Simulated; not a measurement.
# Ge2Mn2Lu, r2SCAN: a self-consistent calculation at fixed positions

Program: an electronic-structure code (development build), plane waves with its own PAW datasets. The cell is a known structure type with other elements put in, then strained and with its atoms displaced. It was generated, and needn't be a real material.

## Input

Lengths are in Å, energies in eV and positions fractional. Keys for the starting density, mixing and convergence are left out.

```yaml
crystal:
  lattice:
    - [-0.029205, 4.050101, 0.009488]
    - [3.971328, -0.029205, -0.027777]
    - [2.008524, 1.997652, -5.36282]
  atoms:
    - { symbol: Ge, position: [0.3731, 0.396527, 0.232341] }
    - { symbol: Ge, position: [0.623599, 0.61498, 0.760086] }
    - { symbol: Mn, position: [0.763428, 0.258448, 0.481665] }
    - { symbol: Mn, position: [0.241467, 0.766818, 0.49076] }
    - { symbol: Lu, position: [0.995944, 0.00107, 0.992321] }
kpoints:
  mp_grid: { grid: [5, 5, 4], shift: [0.5, 0.0, 0.0] }
magnetization:
  spin_polarized: false
scf:
  occupations: { method: fermi_dirac }
  lower_state_search: "off"
hamiltonian:
  pseudopotentials: { kind: paw }
  xc: r2scan
basis:
  ecutwfc: 500
```

## Result

- Free energy: -31157.7745 eV per cell, -6231.5549 eV per atom (its zero depends on the PAW datasets)
- Energy extrapolated to zero smearing: -31157.6504 eV per cell
- Valence electrons: 83
- k-points at the start of the run: 51
- Spin: not polarised

Electrons near each atom are the smooth valence density's integral over a sphere (radii in Å: Ge 1.40, Mn 1.40, Lu 1.40). The spheres may overlap, only waves up to 11 Å⁻¹ are summed, and the values aren't ionic charges.

| Atom | Electrons |
|---|---|
| Ge 1 | 13.40 |
| Ge 2 | 13.32 |
| Mn 3 | 14.62 |
| Mn 4 | 14.61 |
| Lu 5 | 22.78 |

Long-wave Fourier components of the smooth valence density, as its integral over the cell times exp(-iG·r), in electrons:

| h k l | d, Å | Re | Im |
|---|---|---|---|
| 0 0 1 | 5.353 | -2.66 | -1.20 |
| 1 0 0 | 3.794 | 5.53 | 0.31 |
| 1 0 1 | 3.782 | 1.56 | 0.78 |
| 0 1 1 | 3.740 | 2.72 | 0.98 |
| 0 1 0 | 3.706 | 3.01 | 0.43 |
| 1 -1 0 | 2.856 | 15.3 | 0.12 |
| 1 1 1 | 2.815 | 15.2 | 1.24 |
| 1 0 -1 | 2.684 | 25.8 | -0.32 |
| 0 0 2 | 2.677 | 16.9 | 4.02 |
| 0 1 2 | 2.673 | 29.3 | 1.71 |
| 1 0 2 | 2.671 | 26.4 | 2.57 |
| 0 1 -1 | 2.636 | 25.9 | -1.47 |
| 1 -1 -1 | 2.534 | 33.4 | -0.67 |
| 1 -1 1 | 2.506 | 36.5 | 4.20 |

This state isn't known to be the ground state.
